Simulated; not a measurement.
# Hg2Mo4O8, r2SCAN: a self-consistent calculation at fixed positions

Program: an electronic-structure code (development build), plane waves with its own PAW datasets. The cell is a known structure type with other elements put in, then strained and with its atoms displaced. It was generated, and needn't be a real material.

## Input

Lengths are in Å, energies in eV and positions fractional. Keys for the starting density, mixing and convergence are left out.

```yaml
crystal:
  lattice:
    - [-0.021366, 4.471216, 4.458732]
    - [4.489892, -0.004468, 4.441834]
    - [4.495556, 4.459982, -0.010133]
  atoms:
    - { symbol: Hg, position: [0.373303, 0.372766, 0.388212] }
    - { symbol: Hg, position: [0.598799, 0.67507, 0.60548] }
    - { symbol: Mo, position: [0.028931, 0.974251, 0.991591] }
    - { symbol: Mo, position: [0.484178, 0.036067, 0.991202] }
    - { symbol: Mo, position: [0.993397, 0.03109, 0.497441] }
    - { symbol: Mo, position: [0.009215, 0.531814, 0.969274] }
    - { symbol: O, position: [0.238864, 0.225988, 0.239774] }
    - { symbol: O, position: [0.197474, 0.748309, 0.77511] }
    - { symbol: O, position: [0.247899, 0.204617, 0.809146] }
    - { symbol: O, position: [0.73803, 0.209896, 0.804229] }
    - { symbol: O, position: [0.834973, 0.248443, 0.223005] }
    - { symbol: O, position: [0.79149, 0.734767, 0.790796] }
    - { symbol: O, position: [0.26136, 0.811436, 0.228228] }
    - { symbol: O, position: [0.779989, 0.752948, 0.203541] }
kpoints:
  mp_grid: { grid: [4, 4, 4], shift: [0.0, 0.5, 0.5] }
magnetization:
  spin_polarized: false
scf:
  occupations: { method: fermi_dirac, width: 0.0834 }
  lower_state_search: "off"
hamiltonian:
  pseudopotentials: { kind: paw }
  xc: r2scan
basis:
  ecutwfc: 500
```

## Result

- Free energy: -52066.7381 eV per cell, -3719.0527 eV per atom (its zero depends on the PAW datasets)
- Energy extrapolated to zero smearing: -52066.5946 eV per cell
- Valence electrons: 144
- k-points at the start of the run: 32
- Spin: not polarised

Electrons near each atom are the smooth valence density's integral over a sphere (radii in Å: Hg 1.40, Mo 1.40, O 0.95). The spheres may overlap, only waves up to 11 Å⁻¹ are summed, and the values aren't ionic charges.

| Atom | Electrons |
|---|---|
| Hg 1 | 18.64 |
| Hg 2 | 18.70 |
| Mo 3 | 12.88 |
| Mo 4 | 13.27 |
| Mo 5 | 12.87 |
| Mo 6 | 13.68 |
| O 7 | 5.80 |
| O 8 | 5.94 |
| O 9 | 5.84 |
| O 10 | 5.74 |
| O 11 | 5.76 |
| O 12 | 5.83 |
| O 13 | 5.75 |
| O 14 | 5.76 |

Long-wave Fourier components of the smooth valence density, as its integral over the cell times exp(-iG·r), in electrons:

| h k l | d, Å | Re | Im |
|---|---|---|---|
| 1 0 0 | 5.187 | 3.21 | -6.19 |
| 0 0 1 | 5.170 | 5.38 | 1.97 |
| 0 1 0 | 5.161 | 7.75 | 2.23 |
| 1 1 1 | 5.154 | -7.68 | 3.15 |
| 0 1 1 | 4.503 | -2.20 | 1.44 |
| 1 0 1 | 4.468 | 5.72 | -0.81 |
| 1 1 0 | 4.455 | -3.61 | 0.02 |
| 1 -1 0 | 3.177 | 25.3 | -2.30 |
| 1 0 -1 | 3.177 | 27.6 | -0.55 |
| 1 1 2 | 3.166 | -27.6 | 1.05 |
| 1 2 1 | 3.158 | -26.3 | 7.40 |
| 2 1 1 | 3.157 | -29.2 | -0.69 |
| 0 1 -1 | 3.152 | 27.3 | -0.55 |
| 1 -1 -1 | 2.719 | -29.4 | -8.62 |

This state isn't known to be the ground state.
